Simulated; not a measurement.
# CaAl2Ge2, r2SCAN: a self-consistent calculation at fixed positions

Program: an electronic-structure code (development build), plane waves with its own PAW datasets. The cell matches entry 8101147 of the Crystallography Open Database, at 1.044 times its volume per atom.

## Input

Lengths are in Å, energies in eV and positions fractional. Keys for the starting density, mixing and convergence are left out.

```yaml
crystal:
  lattice:
    - [4.23554, 0.0, 0.0]
    - [-2.11777, 3.66809, 0.0]
    - [0.0, 0.0, 7.279197]
  atoms:
    - { symbol: Ca, position: [0.0, 0.0, 0.0] }
    - { symbol: Al, position: [0.3333, 0.6667, 0.6293] }
    - { symbol: Al, position: [0.6667, 0.3333, 0.3707] }
    - { symbol: Ge, position: [0.3333, 0.6667, 0.26217] }
    - { symbol: Ge, position: [0.6667, 0.3333, 0.73783] }
kpoints:
  mp_grid: { grid: [5, 5, 3], shift: [0.0, 0.0, 0.0] }
magnetization:
  spin_polarized: false
scf:
  occupations: { method: fermi_dirac }
  lower_state_search: "off"
hamiltonian:
  pseudopotentials: { kind: paw }
  xc: r2scan
basis:
  ecutwfc: 500
```

## Result

- Free energy: -11510.6057 eV per cell, -2302.1211 eV per atom (its zero depends on the PAW datasets)
- Energy extrapolated to zero smearing: -11510.5959 eV per cell
- Valence electrons: 44
- k-points at the start of the run: 24
- Spin: not polarised

Electrons near each atom are the smooth valence density's integral over a sphere (radii in Å: Ca 1.40, Al 1.40, Ge 1.40). The spheres may overlap, only waves up to 11 Å⁻¹ are summed, and the values aren't ionic charges.

| Atom | Electrons |
|---|---|
| Ca 1 | 8.40 |
| Al 2 | 2.02 |
| Al 3 | 2.02 |
| Ge 4 | 13.18 |
| Ge 5 | 13.18 |

Long-wave Fourier components of the smooth valence density, as its integral over the cell times exp(-iG·r), in electrons:

| h k l | d, Å | Re | Im |
|---|---|---|---|
| 0 0 1 | 7.279 | 3.65 | 0.00 |
| 0 1 0 | 3.668 | -5.33 | 0.00 |
| 1 0 0 | 3.668 | -5.33 | 0.00 |
| 1 -1 0 | 3.668 | -5.34 | 0.00 |
| 0 0 2 | 3.640 | -15.0 | 0.00 |
| 0 1 1 | 3.276 | 24.1 | 0.00 |
| 0 1 -1 | 3.276 | -9.67 | 0.00 |
| 1 0 1 | 3.276 | -9.67 | 0.00 |
| 1 0 -1 | 3.276 | 24.1 | 0.00 |
| 1 -1 1 | 3.276 | 24.1 | 0.00 |
| 1 -1 -1 | 3.276 | -9.67 | 0.00 |
| 0 1 2 | 2.584 | 11.6 | 0.00 |
| 0 1 -2 | 2.584 | 15.7 | 0.00 |
| 1 0 2 | 2.584 | 15.7 | 0.00 |

This state isn't known to be the ground state.
